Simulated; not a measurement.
# S2CrRu, a composed functional: a self-consistent calculation at fixed positions

Program: an electronic-structure code (development build), plane waves with its own PAW datasets. The cell is a known structure type with other elements put in, then strained and with its atoms displaced. It was generated, and needn't be a real material.

## Input

Lengths are in Å, energies in eV and positions fractional. Keys for the starting density, mixing and convergence are left out.

```yaml
crystal:
  lattice:
    - [3.474165, 0.001746, -0.010178]
    - [-1.73557, 2.999752, 0.008442]
    - [-1.754518, 1.006158, 6.076925]
  atoms:
    - { symbol: S, position: [0.969338, 0.98277, 0.997826] }
    - { symbol: S, position: [0.124426, 0.866543, 0.39099] }
    - { symbol: Cr, position: [0.661106, 0.212272, 0.223271] }
    - { symbol: Ru, position: [0.233056, 0.739359, 0.758575] }
kpoints:
  mp_grid: { grid: [6, 6, 3], shift: [0.0, 0.0, 0.0] }
magnetization:
  spin_polarized: false
scf:
  occupations: { method: fermi_dirac }
  lower_state_search: "off"
hamiltonian:
  pseudopotentials: { kind: paw }
  xc: { exchange: { rpbe: 0.13, b88: 0.87 }, correlation: pbe }
basis:
  ecutwfc: 420
```

## Result

- Free energy: -11087.6586 eV per cell, -2771.9147 eV per atom (its zero depends on the PAW datasets)
- Energy extrapolated to zero smearing: -11087.5822 eV per cell
- Valence electrons: 42
- k-points at the start of the run: 56
- Spin: not polarised

Electrons near each atom are the smooth valence density's integral over a sphere (radii in Å: S 1.32, Cr 1.40, Ru 1.40). The spheres may overlap, only waves up to 11 Å⁻¹ are summed, and the values aren't ionic charges.

| Atom | Electrons |
|---|---|
| S 1 | 5.67 |
| S 2 | 5.90 |
| Cr 3 | 13.97 |
| Ru 4 | 15.10 |

Long-wave Fourier components of the smooth valence density, as its integral over the cell times exp(-iG·r), in electrons:

| h k l | d, Å | Re | Im |
|---|---|---|---|
| 0 0 1 | 6.071 | 3.87 | -1.36 |
| 0 0 2 | 3.035 | -15.5 | 0.63 |
| 1 -1 -1 | 2.968 | 4.81 | 2.31 |
| 1 0 0 | 2.966 | 0.31 | -2.88 |
| 0 1 0 | 2.960 | 5.79 | 2.56 |
| 1 0 -1 | 2.860 | -15.4 | -2.18 |
| 0 1 1 | 2.852 | -15.3 | -5.82 |
| 1 -1 0 | 2.849 | -15.6 | -5.43 |
| 1 -1 -2 | 2.515 | 16.2 | 0.95 |
| 1 0 1 | 2.505 | 14.1 | 6.41 |
| 0 1 -1 | 2.503 | 16.1 | 1.49 |
| 1 0 -2 | 2.324 | 0.78 | -1.27 |
| 0 1 2 | 2.318 | -3.94 | 0.51 |
| 1 -1 1 | 2.311 | -3.17 | 0.77 |

This state isn't known to be the ground state.
